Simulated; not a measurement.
# Sb4Br4S4, PBE: a self-consistent calculation at fixed positions

Program: an electronic-structure code (development build), plane waves with its own PAW datasets. The cell matches entry 2310798 of the Crystallography Open Database, at 0.991 times its volume per atom.

## Input

Lengths are in Å, energies in eV and positions fractional. Keys for the starting density, mixing and convergence are left out.

```yaml
crystal:
  lattice:
    - [8.233622, 0.0, 0.0]
    - [0.0, 9.758736, 0.0]
    - [0.0, 0.0, 3.957322]
  atoms:
    - { symbol: Sb, position: [0.1205, 0.1326, 0.25] }
    - { symbol: Sb, position: [0.8795, 0.8674, 0.75] }
    - { symbol: Sb, position: [0.6205, 0.3674, 0.25] }
    - { symbol: Sb, position: [0.3795, 0.6326, 0.75] }
    - { symbol: Br, position: [0.5133, 0.8227, 0.25] }
    - { symbol: Br, position: [0.4867, 0.1773, 0.75] }
    - { symbol: Br, position: [0.0133, 0.6773, 0.25] }
    - { symbol: Br, position: [0.9867, 0.3227, 0.75] }
    - { symbol: S, position: [0.8376, 0.0456, 0.25] }
    - { symbol: S, position: [0.1624, 0.9544, 0.75] }
    - { symbol: S, position: [0.3376, 0.4544, 0.25] }
    - { symbol: S, position: [0.6624, 0.5456, 0.75] }
kpoints:
  mp_grid: { grid: [3, 2, 5], shift: [0.0, 0.0, 0.0] }
magnetization:
  spin_polarized: false
scf:
  occupations: { method: cold, width: 0.0646 }
  lower_state_search: "off"
hamiltonian:
  pseudopotentials: { kind: paw }
  xc: pbe
basis:
  ecutwfc: 420
```

## Result

- Free energy: -40684.0933 eV per cell, -3390.3411 eV per atom (its zero depends on the PAW datasets)
- Energy extrapolated to zero smearing: -40684.0933 eV per cell
- Valence electrons: 112
- k-points at the start of the run: 12
- Spin: not polarised

Electrons near each atom are the smooth valence density's integral over a sphere (radii in Å: Sb 1.40, Br 1.40, S 1.32). The spheres may overlap, only waves up to 11 Å⁻¹ are summed, and the values aren't ionic charges.

| Atom | Electrons |
|---|---|
| Sb 1 | 12.91 |
| Sb 2 | 12.91 |
| Sb 3 | 12.91 |
| Sb 4 | 12.91 |
| Br 5 | 6.03 |
| Br 6 | 6.03 |
| Br 7 | 6.03 |
| Br 8 | 6.03 |
| S 9 | 5.31 |
| S 10 | 5.31 |
| S 11 | 5.31 |
| S 12 | 5.31 |

Long-wave Fourier components of the smooth valence density, as its integral over the cell times exp(-iG·r), in electrons:

| h k l | d, Å | Re | Im |
|---|---|---|---|
| 1 1 0 | 6.293 | 24.9 | 0.00 |
| 1 -1 0 | 6.293 | 24.9 | 0.00 |
| 0 2 0 | 4.879 | -2.08 | 0.00 |
| 1 2 0 | 4.198 | -23.7 | 0.00 |
| 1 -2 0 | 4.198 | 23.7 | 0.00 |
| 2 0 0 | 4.117 | 12.7 | 0.00 |
| 2 1 0 | 3.793 | -24.5 | 0.00 |
| 2 -1 0 | 3.793 | 24.5 | 0.00 |
| 0 1 1 | 3.667 | -19.9 | 0.00 |
| 0 1 -1 | 3.667 | 19.9 | 0.00 |
| 1 1 1 | 3.350 | -7.04 | 0.00 |
| 1 1 -1 | 3.350 | 7.04 | 0.00 |
| 1 -1 1 | 3.350 | -7.04 | 0.00 |
| 1 -1 -1 | 3.350 | 7.04 | 0.00 |

This state isn't known to be the ground state.
